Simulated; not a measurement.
# BiHgN3O6, a composed functional: a self-consistent calculation at fixed positions

Program: an electronic-structure code (development build), plane waves with its own PAW datasets. The cell is a known structure type with other elements put in, then strained and with its atoms displaced. It was generated, and needn't be a real material.

## Input

Lengths are in Å, energies in eV and positions fractional. Keys for the starting density, mixing and convergence are left out.

```yaml
crystal:
  lattice:
    - [5.474493, -0.013271, -0.042652]
    - [-0.013271, 5.446169, -0.005915]
    - [-0.042652, -0.005915, 5.425792]
  atoms:
    - { symbol: Bi, position: [0.976951, 0.979447, 0.963168] }
    - { symbol: Hg, position: [0.481626, 0.489106, 0.493416] }
    - { symbol: "N", position: [0.000528, 0.489686, 0.495197] }
    - { symbol: "N", position: [0.509916, 0.994134, 0.482737] }
    - { symbol: "N", position: [0.504779, 0.491313, 0.974225] }
    - { symbol: O, position: [0.022024, 0.214203, 0.515216] }
    - { symbol: O, position: [0.988784, 0.751898, 0.485113] }
    - { symbol: O, position: [0.506376, 0.975009, 0.242249] }
    - { symbol: O, position: [0.50885, 0.002222, 0.75937] }
    - { symbol: O, position: [0.226792, 0.493498, 0.992952] }
    - { symbol: O, position: [0.741617, 0.482541, 0.979457] }
kpoints:
  mp_grid: { grid: [4, 4, 4], shift: [0.0, 0.5, 0.5] }
magnetization:
  spin_polarized: false
scf:
  occupations: { method: fermi_dirac }
  lower_state_search: "off"
hamiltonian:
  pseudopotentials: { kind: paw }
  xc: { exchange: r2scan, correlation: pbesol }
basis:
  ecutwfc: 500
```

## Result

- Free energy: -30814.3856 eV per cell, -2801.3078 eV per atom (its zero depends on the PAW datasets)
- Energy extrapolated to zero smearing: -30814.1787 eV per cell
- Valence electrons: 86
- k-points at the start of the run: 32
- Spin: not polarised

Electrons near each atom are the smooth valence density's integral over a sphere (radii in Å: Bi 1.40, Hg 1.40, N 1.02, O 0.95). The spheres may overlap, only waves up to 11 Å⁻¹ are summed, and the values aren't ionic charges.

| Atom | Electrons |
|---|---|
| Bi 1 | 12.35 |
| Hg 2 | 18.45 |
| N 3 | 4.86 |
| N 4 | 5.15 |
| N 5 | 5.17 |
| O 6 | 5.46 |
| O 7 | 5.55 |
| O 8 | 5.72 |
| O 9 | 5.46 |
| O 10 | 5.43 |
| O 11 | 5.75 |

Long-wave Fourier components of the smooth valence density, as its integral over the cell times exp(-iG·r), in electrons:

| h k l | d, Å | Re | Im |
|---|---|---|---|
| 1 0 0 | 5.474 | -9.06 | 0.23 |
| 0 1 0 | 5.446 | -8.44 | 0.04 |
| 0 0 1 | 5.425 | -9.41 | 3.08 |
| 1 0 -1 | 3.884 | 11.3 | 0.87 |
| 1 -1 0 | 3.870 | 12.4 | 2.07 |
| 1 1 0 | 3.851 | 10.4 | 5.04 |
| 0 1 -1 | 3.848 | 8.53 | 0.06 |
| 0 1 1 | 3.839 | 11.6 | 2.66 |
| 1 0 1 | 3.824 | 9.62 | 5.59 |
| 1 -1 -1 | 3.165 | 1.04 | -3.19 |
| 1 1 -1 | 3.159 | 3.75 | -2.39 |
| 1 -1 1 | 3.137 | 1.66 | 1.50 |
| 1 1 1 | 3.122 | 3.62 | 2.38 |
| 2 0 0 | 2.737 | 34.4 | 1.28 |

This state isn't known to be the ground state.
